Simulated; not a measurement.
# Se4La4Ge4, r2SCAN: a self-consistent calculation at fixed positions

Program: an electronic-structure code (development build), plane waves with its own PAW datasets. The cell is a known structure type with other elements put in, at an estimated volume. It was generated, and needn't be a real material.

## Input

Lengths are in Å, energies in eV and positions fractional. Keys for the starting density, mixing and convergence are left out.

```yaml
crystal:
  lattice:
    - [7.860783, 0.0, 0.0]
    - [0.0, 4.726628, 0.0]
    - [0.0, 0.0, 7.534882]
  atoms:
    - { symbol: Se, position: [0.63935, 0.25, 0.42977] }
    - { symbol: Se, position: [0.86065, 0.75, 0.92977] }
    - { symbol: Se, position: [0.13935, 0.25, 0.07023] }
    - { symbol: Se, position: [0.36065, 0.75, 0.57023] }
    - { symbol: La, position: [0.98464, 0.25, 0.6748] }
    - { symbol: La, position: [0.51536, 0.75, 0.1748] }
    - { symbol: La, position: [0.48464, 0.25, 0.8252] }
    - { symbol: La, position: [0.01536, 0.75, 0.3252] }
    - { symbol: Ge, position: [0.30369, 0.25, 0.39051] }
    - { symbol: Ge, position: [0.19631, 0.75, 0.89051] }
    - { symbol: Ge, position: [0.80369, 0.25, 0.10949] }
    - { symbol: Ge, position: [0.69631, 0.75, 0.60949] }
kpoints:
  mp_grid: { grid: [3, 4, 3], shift: [0.0, 0.0, 0.5] }
magnetization:
  spin_polarized: false
scf:
  occupations: { method: fermi_dirac }
  lower_state_search: "off"
hamiltonian:
  pseudopotentials: { kind: paw }
  xc: r2scan
basis:
  ecutwfc: 500
```

## Result

- Free energy: -64188.7734 eV per cell, -5349.0644 eV per atom (its zero depends on the PAW datasets)
- Energy extrapolated to zero smearing: -64188.6282 eV per cell
- Valence electrons: 164
- k-points at the start of the run: 12
- Spin: not polarised

Electrons near each atom are the smooth valence density's integral over a sphere (radii in Å: Se 1.40, La 1.40, Ge 1.40). The spheres may overlap, only waves up to 11 Å⁻¹ are summed, and the values aren't ionic charges.

| Atom | Electrons |
|---|---|
| Se 1 | 15.13 |
| Se 2 | 15.13 |
| Se 3 | 15.13 |
| Se 4 | 15.13 |
| La 5 | 8.24 |
| La 6 | 8.24 |
| La 7 | 8.24 |
| La 8 | 8.24 |
| Ge 9 | 12.93 |
| Ge 10 | 12.93 |
| Ge 11 | 12.93 |
| Ge 12 | 12.93 |

Long-wave Fourier components of the smooth valence density, as its integral over the cell times exp(-iG·r), in electrons:

| h k l | d, Å | Re | Im |
|---|---|---|---|
| 1 0 1 | 5.439 | 31.1 | 0.00 |
| 1 0 -1 | 5.439 | 31.1 | 0.00 |
| 0 1 1 | 4.004 | -29.0 | 0.00 |
| 0 1 -1 | 4.004 | 29.0 | 0.00 |
| 2 0 0 | 3.930 | -20.8 | 0.00 |
| 0 0 2 | 3.767 | 26.7 | 0.00 |
| 1 1 1 | 3.568 | -3.41 | 0.00 |
| 1 1 -1 | 3.568 | -3.41 | 0.00 |
| 1 -1 1 | 3.568 | 3.41 | 0.00 |
| 1 -1 -1 | 3.568 | 3.41 | 0.00 |
| 2 0 1 | 3.485 | -6.76 | 0.00 |
| 2 0 -1 | 3.485 | 6.76 | 0.00 |
| 1 0 2 | 3.397 | 12.1 | 0.00 |
| 1 0 -2 | 3.397 | -12.1 | 0.00 |

This state isn't known to be the ground state.
